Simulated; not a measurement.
# Se2SiBr, r2SCANh: a self-consistent calculation at fixed positions

Program: an electronic-structure code (development build), plane waves with its own PAW datasets. The cell is a known structure type with other elements put in, then strained and with its atoms displaced. It was generated, and needn't be a real material.

## Input

Lengths are in Å, energies in eV and positions fractional. Keys for the starting density, mixing and convergence are left out.

```yaml
crystal:
  lattice:
    - [2.095766, 3.44339, 0.014478]
    - [-1.980135, 3.37663, 0.059041]
    - [-0.121731, -2.194105, 7.326196]
  atoms:
    - { symbol: Se, position: [0.272129, 0.23951, 0.675245] }
    - { symbol: Se, position: [0.678034, 0.765802, 0.272034] }
    - { symbol: Si, position: [0.51935, 0.494998, 0.531321] }
    - { symbol: Br, position: [0.961026, 0.012414, 0.98661] }
kpoints:
  mp_grid: { grid: [3, 3, 2], shift: [0, 0, 0] }
magnetization:
  spin_polarized: false
scf:
  occupations: { method: fermi_dirac }
hamiltonian:
  pseudopotentials: { kind: paw }
  xc: r2scanh
basis:
  ecutwfc: 500
```

## Result

The hybrid ran on the mesh above. Its free energy and density were then corrected to a 5×5×3 mesh, by adding the change that an r2SCAN run showed between the two meshes.

- Free energy: -14385.7133 eV per cell, -3596.4283 eV per atom (its zero depends on the PAW datasets)
- Valence electrons: 43
- k-points at the start of the run: 10
- Spin: not polarised

Electrons near each atom are the smooth valence density's integral over a sphere (radii in Å: Se 1.40, Si 1.40, Br 1.40). The spheres may overlap, only waves up to 11 Å⁻¹ are summed, and the values aren't ionic charges.

| Atom | Electrons |
|---|---|
| Se 1 | 14.95 |
| Se 2 | 14.65 |
| Si 3 | 2.97 |
| Br 4 | 5.93 |

Long-wave Fourier components of the smooth valence density, as its integral over the cell times exp(-iG·r), in electrons:

| h k l | d, Å | Re | Im |
|---|---|---|---|
| 0 0 1 | 7.348 | -5.70 | -0.42 |
| 0 0 2 | 3.674 | -13.5 | -6.24 |
| 1 0 0 | 3.500 | -4.64 | -0.04 |
| 0 1 0 | 3.420 | 4.07 | -0.39 |
| 1 0 -1 | 3.387 | -14.4 | 0.78 |
| 1 1 -1 | 3.357 | 13.6 | -0.11 |
| 1 1 0 | 3.276 | -17.8 | -2.66 |
| 0 1 -1 | 3.261 | -17.5 | 3.77 |
| 1 0 1 | 2.973 | 24.0 | 7.40 |
| 0 1 1 | 2.962 | 23.2 | 2.83 |
| 1 1 -2 | 2.870 | 17.4 | -2.54 |
| 1 0 -2 | 2.776 | 17.6 | -2.73 |
| 1 1 1 | 2.726 | 3.39 | 1.33 |
| 0 1 -2 | 2.676 | 11.1 | -4.25 |

This state isn't known to be the ground state.
